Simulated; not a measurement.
# NaHF2, PBE: a self-consistent calculation at fixed positions

Program: an electronic-structure code (development build), plane waves with its own PAW datasets. The cell matches entry 1010284 of the Crystallography Open Database, at 1.024 times its volume per atom.

## Input

Lengths are in Å, energies in eV and positions fractional. Keys for the starting density, mixing and convergence are left out.

```yaml
crystal:
  lattice:
    - [1.192517, -3.273732, 0.0]
    - [0.0, 1.854056, -2.949896]
    - [3.897334, 3.273732, 0.0]
  atoms:
    - { symbol: Na, position: [0.0, 0.0, 0.0] }
    - { symbol: H, position: [0.5, 0.5, 0.5] }
    - { symbol: F, position: [0.41, 0.59, 0.23] }
    - { symbol: F, position: [0.59, 0.41, 0.77] }
kpoints:
  mp_grid: { grid: [6, 6, 4], shift: [0.5, 0.5, 0.5] }
magnetization:
  spin_polarized: false
scf:
  occupations: { method: gaussian, width: 0.2394 }
  lower_state_search: "off"
hamiltonian:
  pseudopotentials: { kind: paw }
  xc: pbe
basis:
  ecutwfc: 420
```

## Result

- Free energy: -3122.1658 eV per cell, -780.5414 eV per atom (its zero depends on the PAW datasets)
- Energy extrapolated to zero smearing: -3122.1658 eV per cell
- Valence electrons: 24
- k-points at the start of the run: 42
- Spin: not polarised

Electrons near each atom are the smooth valence density's integral over a sphere (radii in Å: Na 1.40, H 0.66, F 0.96). The spheres may overlap, only waves up to 11 Å⁻¹ are summed, and the values aren't ionic charges.

| Atom | Electrons |
|---|---|
| Na 1 | 8.45 |
| H 2 | 0.64 |
| F 3 | 6.72 |
| F 4 | 6.72 |

Long-wave Fourier components of the smooth valence density, as its integral over the cell times exp(-iG·r), in electrons:

| h k l | d, Å | Re | Im |
|---|---|---|---|
| 0 0 1 | 4.676 | 8.64 | 0.00 |
| 1 -1 -1 | 2.950 | -3.04 | 0.00 |
| 0 1 0 | 2.950 | -3.04 | 0.00 |
| 1 0 0 | 2.950 | -3.04 | 0.00 |
| 0 1 1 | 2.772 | 11.4 | 0.00 |
| 1 -1 0 | 2.772 | 11.4 | 0.00 |
| 1 0 -1 | 2.772 | 11.4 | 0.00 |
| 0 0 2 | 2.338 | -2.81 | 0.00 |
| 1 0 1 | 2.287 | 0.38 | 0.00 |
| 1 -1 -2 | 2.287 | 0.38 | 0.00 |
| 0 1 -1 | 2.287 | 0.38 | 0.00 |
| 0 1 2 | 2.054 | 13.0 | 0.00 |
| 1 0 -2 | 2.054 | 13.0 | 0.00 |
| 1 -1 1 | 2.054 | 13.0 | 0.00 |

This state isn't known to be the ground state.
